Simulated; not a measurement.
# RuS4Cu2Ge, PBE0: a self-consistent calculation at fixed positions

Program: an electronic-structure code (development build), plane waves with its own PAW datasets. The cell is a known structure type with other elements put in, then strained and with its atoms displaced. It was generated, and needn't be a real material.

## Input

Lengths are in Å, energies in eV and positions fractional. Keys for the starting density, mixing and convergence are left out.

```yaml
crystal:
  lattice:
    - [0.045459, 5.390208, -0.177441]
    - [5.133609, 0.045459, -0.143452]
    - [2.731354, 2.893256, -5.681136]
  atoms:
    - { symbol: Ru, position: [0.989236, 0.956097, 0.037238] }
    - { symbol: S, position: [0.388859, 0.392463, 0.721646] }
    - { symbol: S, position: [0.599086, 0.112414, 0.278061] }
    - { symbol: S, position: [0.858005, 0.881782, 0.761799] }
    - { symbol: S, position: [0.134576, 0.596437, 0.267773] }
    - { symbol: Cu, position: [0.769148, 0.26584, 0.464948] }
    - { symbol: Cu, position: [0.245449, 0.78614, 0.499242] }
    - { symbol: Ge, position: [0.479779, 0.480938, 0.027752] }
kpoints:
  mp_grid: { grid: [2, 2, 2], shift: [0, 0, 0] }
magnetization:
  spin_polarized: false
scf:
  occupations: { method: fermi_dirac }
hamiltonian:
  pseudopotentials: { kind: paw }
  xc: pbe0
basis:
  ecutwfc: 420
```

## Result

The hybrid ran on the mesh above. Its free energy and density were then corrected to a 4×4×3 mesh, by adding the change that a PBE run showed between the two meshes.

- Free energy: -27035.4629 eV per cell, -3379.4329 eV per atom (its zero depends on the PAW datasets)
- Valence electrons: 92
- k-points at the start of the run: 8
- Spin: not polarised

Electrons near each atom are the smooth valence density's integral over a sphere (radii in Å: Ru 1.40, S 1.32, Cu 1.40, Ge 1.40). The spheres may overlap, only waves up to 11 Å⁻¹ are summed, and the values aren't ionic charges.

| Atom | Electrons |
|---|---|
| Ru 1 | 15.02 |
| S 2 | 5.30 |
| S 3 | 5.67 |
| S 4 | 5.41 |
| S 5 | 5.76 |
| Cu 6 | 18.93 |
| Cu 7 | 18.97 |
| Ge 8 | 13.09 |

Long-wave Fourier components of the smooth valence density, as its integral over the cell times exp(-iG·r), in electrons:

| h k l | d, Å | Re | Im |
|---|---|---|---|
| 0 0 1 | 5.506 | -11.0 | -9.02 |
| 1 0 1 | 4.962 | 1.96 | -0.77 |
| 0 1 1 | 4.745 | -4.46 | 2.49 |
| 1 0 0 | 4.717 | 2.55 | -0.87 |
| 0 1 0 | 4.557 | 2.39 | 1.52 |
| 1 1 1 | 3.740 | -9.64 | 5.41 |
| 1 -1 0 | 3.685 | -9.52 | -4.72 |
| 1 1 2 | 3.220 | 49.0 | -13.5 |
| 1 0 2 | 3.127 | -4.92 | -1.79 |
| 1 -1 1 | 3.071 | 47.6 | 11.6 |
| 0 1 2 | 3.062 | 8.02 | 1.97 |
| 1 -1 -1 | 3.054 | 48.3 | -8.36 |
| 1 1 0 | 2.981 | 46.2 | 9.61 |
| 1 0 -1 | 2.946 | -3.60 | 1.22 |

This state isn't known to be the ground state.
